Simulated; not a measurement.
# Ga2Sn2Ho2, LDA: a self-consistent calculation at fixed positions

Program: an electronic-structure code (development build), plane waves with its own PAW datasets. The cell is a known structure type with other elements put in, at an estimated volume. It was generated, and needn't be a real material.

## Input

Lengths are in Å, energies in eV and positions fractional. Keys for the starting density, mixing and convergence are left out.

```yaml
crystal:
  lattice:
    - [4.692768, 0.0, 0.0]
    - [-2.346384, 4.064061, 0.0]
    - [0.0, 0.0, 7.624203]
  atoms:
    - { symbol: Ga, position: [0.3333, 0.6667, 0.059] }
    - { symbol: Ga, position: [0.6666, 0.3333, 0.559] }
    - { symbol: Sn, position: [0.3333, 0.6667, 0.444] }
    - { symbol: Sn, position: [0.6666, 0.3333, 0.944] }
    - { symbol: Ho, position: [0.0, 0.0, 0.247] }
    - { symbol: Ho, position: [0.0, 0.0, 0.747] }
kpoints:
  mp_grid: { grid: [5, 5, 3], shift: [0.0, 0.0, 0.5] }
magnetization:
  spin_polarized: false
scf:
  occupations: { method: gaussian, width: 0.1208 }
  lower_state_search: "off"
hamiltonian:
  pseudopotentials: { kind: paw }
  xc: lda
basis:
  ecutwfc: 420
```

## Result

- Free energy: -41370.8768 eV per cell, -6895.1461 eV per atom (its zero depends on the PAW datasets)
- Energy extrapolated to zero smearing: -41370.6230 eV per cell
- Valence electrons: 96
- k-points at the start of the run: 24
- Spin: not polarised

Electrons near each atom are the smooth valence density's integral over a sphere (radii in Å: Ga 1.40, Sn 1.40, Ho 1.40). The spheres may overlap, only waves up to 11 Å⁻¹ are summed, and the values aren't ionic charges.

| Atom | Electrons |
|---|---|
| Ga 1 | 12.03 |
| Ga 2 | 12.03 |
| Sn 3 | 12.38 |
| Sn 4 | 12.38 |
| Ho 5 | 19.04 |
| Ho 6 | 19.04 |

Long-wave Fourier components of the smooth valence density, as its integral over the cell times exp(-iG·r), in electrons:

| h k l | d, Å | Re | Im |
|---|---|---|---|
| 0 1 0 | 4.064 | 11.6 | 0.00 |
| 1 0 0 | 4.064 | 11.6 | -0.01 |
| 1 -1 0 | 4.064 | 11.6 | -0.01 |
| 0 0 2 | 3.812 | -1.27 | -2.31 |
| 0 1 1 | 3.586 | 11.9 | 0.78 |
| 0 1 -1 | 3.586 | -11.9 | 0.78 |
| 1 0 1 | 3.586 | -11.9 | -0.78 |
| 1 0 -1 | 3.586 | 11.9 | -0.78 |
| 1 -1 1 | 3.586 | 11.9 | 0.78 |
| 1 -1 -1 | 3.586 | -11.9 | 0.78 |
| 0 1 2 | 2.780 | -37.9 | -0.01 |
| 0 1 -2 | 2.780 | -37.9 | 0.01 |
| 1 0 2 | 2.780 | -37.9 | -0.01 |
| 1 0 -2 | 2.780 | -37.9 | 0.01 |

This state isn't known to be the ground state.
